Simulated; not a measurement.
# As2Li2Be2F, r2SCAN: a self-consistent calculation at fixed positions

Program: an electronic-structure code (development build), plane waves with its own PAW datasets. The cell is a crystal's, with a point defect. It was generated, and needn't be a real material.

## Input

Lengths are in Å, energies in eV and positions fractional. Keys for the starting density, mixing and convergence are left out.

```yaml
crystal:
  lattice:
    - [3.840538, 0.007222, 0.010871]
    - [0.007222, 3.89344, -0.00272]
    - [0.018033, -0.004513, 6.502777]
  atoms:
    - { symbol: As, position: [0.001283, 0.449316, 0.737631] }
    - { symbol: As, position: [0.499115, 0.019496, 0.229989] }
    - { symbol: Li, position: [0.043427, 0.459181, 0.346895] }
    - { symbol: Li, position: [0.496477, 0.012928, 0.66953] }
    - { symbol: Be, position: [0.05534, 0.011195, 0.985157] }
    - { symbol: Be, position: [0.418713, 0.490053, 0.000244] }
    - { symbol: F, position: [0.051763, 0.96906, 0.439563] }
kpoints:
  mp_grid: { grid: [5, 5, 3], shift: [0.5, 0.0, 0.5] }
magnetization:
  spin_polarized: false
scf:
  occupations: { method: fermi_dirac, width: 0.026 }
  lower_state_search: "off"
hamiltonian:
  pseudopotentials: { kind: paw }
  xc: r2scan
basis:
  ecutwfc: 500
```

## Result

- Free energy: -11137.2056 eV per cell, -1591.0294 eV per atom (its zero depends on the PAW datasets)
- Energy extrapolated to zero smearing: -11137.2041 eV per cell
- Valence electrons: 47
- k-points at the start of the run: 38
- Spin: not polarised

Electrons near each atom are the smooth valence density's integral over a sphere (radii in Å: As 1.40, Li 1.40, Be 1.31, F 0.96). The spheres may overlap, only waves up to 11 Å⁻¹ are summed, and the values aren't ionic charges.

| Atom | Electrons |
|---|---|
| As 1 | 14.11 |
| As 2 | 14.10 |
| Li 3 | 3.00 |
| Li 4 | 2.68 |
| Be 5 | 1.79 |
| Be 6 | 1.72 |
| F 7 | 6.75 |

Long-wave Fourier components of the smooth valence density, as its integral over the cell times exp(-iG·r), in electrons:

| h k l | d, Å | Re | Im |
|---|---|---|---|
| 0 0 1 | 6.503 | -5.22 | -2.07 |
| 0 1 0 | 3.893 | 6.51 | -4.79 |
| 1 0 0 | 3.841 | 5.81 | -3.51 |
| 0 1 -1 | 3.342 | -5.16 | 18.9 |
| 0 1 1 | 3.338 | -0.71 | -20.3 |
| 1 0 1 | 3.315 | -8.36 | 17.6 |
| 1 0 -1 | 3.299 | -6.34 | -14.8 |
| 0 0 2 | 3.251 | -17.0 | -0.05 |
| 1 1 0 | 2.739 | -16.1 | -2.26 |
| 1 -1 0 | 2.729 | -16.2 | 0.00 |
| 1 1 1 | 2.527 | 0.63 | -0.68 |
| 1 1 -1 | 2.522 | -6.28 | 2.41 |
| 1 -1 1 | 2.521 | -6.31 | 0.05 |
| 1 -1 -1 | 2.512 | 1.66 | 3.06 |

This state isn't known to be the ground state.
